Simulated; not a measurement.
# Lu2Sr2Cu2Se6, BLYP: a self-consistent calculation at fixed positions

Program: an electronic-structure code (development build), plane waves with its own PAW datasets. The cell is a slab in vacuum. It was generated, and needn't be a real material.

## Input

Lengths are in Å, energies in eV and positions fractional. Keys for the starting density, mixing and convergence are left out.

```yaml
crystal:
  lattice:
    - [10.131694, 0.0, 0.0]
    - [-0.005752, -6.861816, 0.0]
    - [0.0, 0.0, 20.3808286]
  atoms:
    - { symbol: Lu, position: [0.979936, 0.162896, 0.56486096] }
    - { symbol: Lu, position: [0.485894, 0.130846, 0.57301747] }
    - { symbol: Sr, position: [0.752932, 0.560175, 0.51960117] }
    - { symbol: Sr, position: [0.261124, 0.516065, 0.41705861] }
    - { symbol: Cu, position: [0.740265, 0.090102, 0.46593531] }
    - { symbol: Cu, position: [0.246292, 0.987464, 0.47605789] }
    - { symbol: Se, position: [0.95098, 0.315165, 0.4510917] }
    - { symbol: Se, position: [0.424685, 0.826796, 0.51140114] }
    - { symbol: Se, position: [0.066169, 0.7939, 0.49983459] }
    - { symbol: Se, position: [0.542549, 0.312192, 0.43939626] }
    - { symbol: Se, position: [0.747563, 0.994701, 0.58294139] }
    - { symbol: Se, position: [0.256782, 0.275585, 0.54943286] }
kpoints:
  mp_grid: { grid: [2, 3, 1], shift: [0.0, 0.5, 0.0] }
magnetization:
  spin_polarized: false
scf:
  occupations: { method: fermi_dirac }
  lower_state_search: "off"
hamiltonian:
  pseudopotentials: { kind: paw }
  xc: blyp
efield:
  axis: 3
  dipole_correction: true
basis:
  ecutwfc: 420
```

## Result

- Free energy: -82785.5917 eV per cell, -6898.7993 eV per atom (its zero depends on the PAW datasets)
- Energy extrapolated to zero smearing: -82785.5705 eV per cell
- Valence electrons: 204
- k-points at the start of the run: 4
- Spin: not polarised

Electrons near each atom are the smooth valence density's integral over a sphere (radii in Å: Lu 1.40, Sr 1.40, Cu 1.40, Se 1.40). The spheres may overlap, only waves up to 11 Å⁻¹ are summed, and the values aren't ionic charges.

| Atom | Electrons |
|---|---|
| Lu 1 | 22.89 |
| Lu 2 | 22.95 |
| Sr 3 | 7.98 |
| Sr 4 | 7.94 |
| Cu 5 | 18.29 |
| Cu 6 | 18.67 |
| Se 7 | 15.10 |
| Se 8 | 15.21 |
| Se 9 | 15.01 |
| Se 10 | 14.97 |
| Se 11 | 15.15 |
| Se 12 | 15.16 |

Long-wave Fourier components of the smooth valence density, as its integral over the cell times exp(-iG·r), in electrons:

| h k l | d, Å | Re | Im |
|---|---|---|---|
| 0 0 1 | 20.381 | -191 | 13.4 |
| 0 0 2 | 10.190 | 154 | -22.4 |
| 1 0 0 | 10.132 | -1.95 | -3.53 |
| 1 0 1 | 9.072 | -2.92 | 3.74 |
| 1 0 -1 | 9.072 | 4.62 | 5.40 |
| 1 0 2 | 7.185 | 7.03 | -5.88 |
| 1 0 -2 | 7.185 | -2.97 | -8.78 |
| 0 1 0 | 6.862 | 56.6 | -54.4 |
| 0 0 3 | 6.794 | -104 | 24.3 |
| 0 1 1 | 6.503 | -46.1 | 67.8 |
| 0 1 -1 | 6.503 | -60.1 | 29.0 |
| 0 1 2 | 5.692 | 31.6 | -64.4 |
| 0 1 -2 | 5.692 | 55.3 | 0.56 |
| 1 -1 0 | 5.684 | -20.2 | 6.47 |

This state isn't known to be the ground state.
